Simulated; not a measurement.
# K2Ni2Na2H6Pb2Cs2I4Br2, a composed functional: a self-consistent calculation at fixed positions

Program: an electronic-structure code (development build), plane waves with its own PAW datasets. The cell is a stack of two films. It was generated, and needn't be a real material.

## Input

Lengths are in Å, energies in eV and positions fractional. Keys for the starting density, mixing and convergence are left out.

```yaml
crystal:
  lattice:
    - [6.048546, 0.003818, -0.03864]
    - [-0.11176, -5.740355, -0.001709]
    - [-0.137984, 0.008963, 21.522817]
  atoms:
    - { symbol: K, position: [0.672414, 0.447415, 0.157411] }
    - { symbol: K, position: [0.182204, 0.938472, 0.066322] }
    - { symbol: Ni, position: [0.17109, 0.44969, 0.066679] }
    - { symbol: Ni, position: [0.687675, 0.954849, 0.153703] }
    - { symbol: Na, position: [0.172196, 0.201982, 0.244439] }
    - { symbol: Na, position: [0.181781, 0.696011, 0.242421] }
    - { symbol: H, position: [0.437436, 0.449106, 0.021171] }
    - { symbol: H, position: [0.945607, 0.955986, 0.205125] }
    - { symbol: H, position: [0.190712, 0.428939, 0.161561] }
    - { symbol: H, position: [0.412528, 0.931721, 0.201883] }
    - { symbol: H, position: [0.907327, 0.452418, 0.019642] }
    - { symbol: H, position: [0.682386, 0.953289, 0.059136] }
    - { symbol: Pb, position: [0.907814, 0.731862, 0.425692] }
    - { symbol: Pb, position: [0.910562, 0.727371, 0.768513] }
    - { symbol: Cs, position: [0.262068, 0.727449, 0.596677] }
    - { symbol: Cs, position: [0.546314, 0.746892, 0.940824] }
    - { symbol: I, position: [0.917169, 0.243148, 0.524568] }
    - { symbol: I, position: [0.899044, 0.22151, 0.870033] }
    - { symbol: I, position: [0.905124, 0.220158, 0.320813] }
    - { symbol: I, position: [0.911928, 0.237611, 0.672161] }
    - { symbol: Br, position: [0.403472, 0.726766, 0.424335] }
    - { symbol: Br, position: [0.410175, 0.734279, 0.768488] }
kpoints:
  mp_grid: { grid: [3, 3, 1], shift: [0.5, 0.0, 0.0] }
magnetization:
  spin_polarized: false
scf:
  occupations: { method: fermi_dirac }
  lower_state_search: "off"
hamiltonian:
  pseudopotentials: { kind: paw }
  xc: { exchange: r2scan, correlation: pbesol }
basis:
  ecutwfc: 500
```

## Result

- Free energy: -88885.8775 eV per cell, -4040.2672 eV per atom (its zero depends on the PAW datasets)
- Energy extrapolated to zero smearing: -88885.7096 eV per cell
- Valence electrons: 206
- k-points at the start of the run: 5
- Spin: not polarised

Electrons near each atom are the smooth valence density's integral over a sphere (radii in Å: K 1.40, Ni 1.38, Na 1.40, H 0.66, Pb 1.40, Cs 1.40, I 1.40, Br 1.40). The spheres may overlap, only waves up to 11 Å⁻¹ are summed, and the values aren't ionic charges.

| Atom | Electrons |
|---|---|
| K 1 | 7.84 |
| K 2 | 7.84 |
| Ni 3 | 17.16 |
| Ni 4 | 17.14 |
| Na 5 | 8.62 |
| Na 6 | 8.23 |
| H 7 | 0.59 |
| H 8 | 0.63 |
| H 9 | 0.62 |
| H 10 | 0.62 |
| H 11 | 0.57 |
| H 12 | 0.57 |
| Pb 13 | 11.71 |
| Pb 14 | 11.69 |
| Cs 15 | 6.68 |
| Cs 16 | 6.70 |
| I 17 | 15.09 |
| I 18 | 15.07 |
| I 19 | 15.18 |
| I 20 | 15.10 |
| Br 21 | 6.09 |
| Br 22 | 6.10 |

Long-wave Fourier components of the smooth valence density, as its integral over the cell times exp(-iG·r), in electrons:

| h k l | d, Å | Re | Im |
|---|---|---|---|
| 0 0 1 | 21.521 | 9.00 | -20.3 |
| 0 0 2 | 10.761 | -12.3 | -19.3 |
| 0 0 3 | 7.174 | -18.5 | -16.5 |
| 1 0 0 | 6.047 | 60.7 | 19.7 |
| 1 0 -1 | 5.841 | -9.17 | -18.0 |
| 1 0 1 | 5.802 | -31.0 | -3.98 |
| 0 1 0 | 5.740 | 1.72 | -12.5 |
| 0 1 -1 | 5.548 | -1.33 | 10.1 |
| 0 1 1 | 5.545 | -3.16 | -1.47 |
| 0 0 4 | 5.380 | -7.26 | -4.36 |
| 1 0 -2 | 5.301 | 6.97 | -19.6 |
| 1 0 2 | 5.243 | -19.0 | -2.82 |
| 0 1 -2 | 5.066 | -6.79 | 1.43 |
| 0 1 2 | 5.063 | -18.0 | 1.19 |

This state isn't known to be the ground state.
